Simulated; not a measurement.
# Au4Y6, r2SCAN with spin-orbit coupling: a self-consistent calculation at fixed positions

Program: an electronic-structure code (development build), plane waves with its own PAW datasets. The cell matches entry 2018283 of the Crystallography Open Database, at 1.026 times its volume per atom.

## Input

Lengths are in Å, energies in eV and positions fractional. Keys for the starting density, mixing and convergence are left out.

```yaml
crystal:
  lattice:
    - [8.129652, 0.0, 0.0]
    - [0.0, 8.129652, 0.0]
    - [0.0, 0.0, 3.941252]
  atoms:
    - { symbol: Au, position: [0.63399, 0.13399, 0.0] }
    - { symbol: Au, position: [0.86601, 0.63399, 0.0] }
    - { symbol: Au, position: [0.36601, 0.86601, 0.0] }
    - { symbol: Au, position: [0.13399, 0.36601, 0.0] }
    - { symbol: "Y", position: [0.0, 0.0, 0.0] }
    - { symbol: "Y", position: [0.5, 0.5, 0.0] }
    - { symbol: "Y", position: [0.16226, 0.66226, 0.5] }
    - { symbol: "Y", position: [0.33774, 0.16226, 0.5] }
    - { symbol: "Y", position: [0.83774, 0.33774, 0.5] }
    - { symbol: "Y", position: [0.66226, 0.83774, 0.5] }
kpoints:
  mp_grid: { grid: [3, 3, 5], shift: [0.5, 0.5, 0.5] }
magnetization:
  noncollinear: true
  spin_orbit: true
scf:
  occupations: { method: cold, width: 0.0185 }
hamiltonian:
  pseudopotentials: { kind: paw_fr }
  xc: r2scan
basis:
  ecutwfc: 500
```

## Result

- Free energy: -75692.4698 eV per cell, -7569.2470 eV per atom (its zero depends on the PAW datasets)
- Energy extrapolated to zero smearing: -75692.4698 eV per cell
- Valence electrons: 142
- k-points at the start of the run: 9
- Spin: spinor wavefunctions, with every site's spin moment under 0.01 μB

Electrons near each atom are the smooth valence density's integral over a sphere (radii in Å: Au 1.40, Y 1.40). The spheres may overlap, only waves up to 11 Å⁻¹ are summed, and the values aren't ionic charges.

| Atom | Electrons |
|---|---|
| Au 1 | 17.93 |
| Au 2 | 17.93 |
| Au 3 | 17.93 |
| Au 4 | 17.93 |
| Y 5 | 8.77 |
| Y 6 | 8.77 |
| Y 7 | 8.76 |
| Y 8 | 8.76 |
| Y 9 | 8.76 |
| Y 10 | 8.76 |

Long-wave Fourier components of the smooth valence density, as its integral over the cell times exp(-iG·r), in electrons:

| h k l | d, Å | Re | Im |
|---|---|---|---|
| 1 1 0 | 5.748 | -21.6 | 0.00 |
| 1 -1 0 | 5.748 | -21.6 | 0.00 |
| 0 2 0 | 4.065 | -5.36 | 0.00 |
| 2 0 0 | 4.065 | -5.36 | 0.00 |
| 0 0 1 | 3.941 | 43.6 | 0.00 |
| 1 2 0 | 3.636 | 21.1 | 0.00 |
| 1 -2 0 | 3.636 | -21.1 | 0.00 |
| 2 1 0 | 3.636 | -21.1 | 0.00 |
| 2 -1 0 | 3.636 | 21.1 | 0.00 |
| 1 1 1 | 3.251 | -4.75 | 0.00 |
| 1 1 -1 | 3.251 | -4.75 | 0.00 |
| 1 -1 1 | 3.251 | -4.75 | 0.00 |
| 1 -1 -1 | 3.251 | -4.75 | 0.00 |
| 2 2 0 | 2.874 | 14.3 | 0.00 |

This state isn't known to be the ground state.
